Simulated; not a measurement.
# Zr8, PBE: a self-consistent calculation at fixed positions

Program: an electronic-structure code (development build), plane waves with its own PAW datasets. The cell is strained, with displaced atoms. It was generated, and needn't be a real material.

## Input

Lengths are in Å, energies in eV and positions fractional. Keys for the starting density, mixing and convergence are left out.

```yaml
crystal:
  lattice:
    - [1.82595, 1.814021, 5.444046]
    - [5.397081, -1.783804, 1.831533]
    - [3.577661, 3.580668, -3.588826]
  atoms:
    - { symbol: Zr, position: [0.987405, 0.997546, 0.004165] }
    - { symbol: Zr, position: [0.000206, 0.003154, 0.501527] }
    - { symbol: Zr, position: [0.995254, 0.496601, 0.272905] }
    - { symbol: Zr, position: [0.03406, 0.498523, 0.750326] }
    - { symbol: Zr, position: [0.496672, 0.48781, 0.989708] }
    - { symbol: Zr, position: [0.472842, 0.504043, 0.477461] }
    - { symbol: Zr, position: [0.492987, 0.010022, 0.268739] }
    - { symbol: Zr, position: [0.480391, 0.977045, 0.740779] }
kpoints:
  mp_grid: { grid: [4, 4, 3], shift: [0.5, 0.5, 0.0] }
magnetization:
  spin_polarized: false
scf:
  occupations: { method: fermi_dirac }
  lower_state_search: "off"
hamiltonian:
  pseudopotentials: { kind: paw }
  xc: pbe
basis:
  ecutwfc: 420
```

## Result

- Free energy: -33469.8685 eV per cell, -4183.7336 eV per atom (its zero depends on the PAW datasets)
- Energy extrapolated to zero smearing: -33469.6319 eV per cell
- Valence electrons: 96
- k-points at the start of the run: 24
- Spin: not polarised

Electrons near each atom are the smooth valence density's integral over a sphere (radii in Å: Zr 1.40). The spheres may overlap, only waves up to 11 Å⁻¹ are summed, and the values aren't ionic charges.

| Atom | Electrons |
|---|---|
| Zr 1 | 10.02 |
| Zr 2 | 10.14 |
| Zr 3 | 10.12 |
| Zr 4 | 10.09 |
| Zr 5 | 10.14 |
| Zr 6 | 10.07 |
| Zr 7 | 10.08 |
| Zr 8 | 10.10 |

Long-wave Fourier components of the smooth valence density, as its integral over the cell times exp(-iG·r), in electrons:

| h k l | d, Å | Re | Im |
|---|---|---|---|
| 0 0 1 | 5.851 | -3.06 | -0.77 |
| 1 1 0 | 5.126 | 0.35 | 2.07 |
| 1 0 0 | 5.114 | -0.03 | -4.32 |
| 0 1 0 | 5.074 | -0.09 | -0.05 |
| 1 0 -1 | 4.560 | -2.57 | 1.64 |
| 0 1 1 | 4.534 | -2.16 | -0.16 |
| 1 1 1 | 3.857 | 2.83 | 0.29 |
| 1 1 -1 | 3.854 | 2.13 | 1.09 |
| 1 0 1 | 3.394 | 2.06 | 1.91 |
| 0 1 -1 | 3.381 | 1.13 | -0.74 |
| 1 -1 -1 | 3.064 | 3.98 | -0.64 |
| 2 1 0 | 2.965 | 0.32 | 2.59 |
| 1 2 0 | 2.942 | 0.45 | -3.76 |
| 1 -1 0 | 2.935 | 0.04 | 1.93 |

This state isn't known to be the ground state.
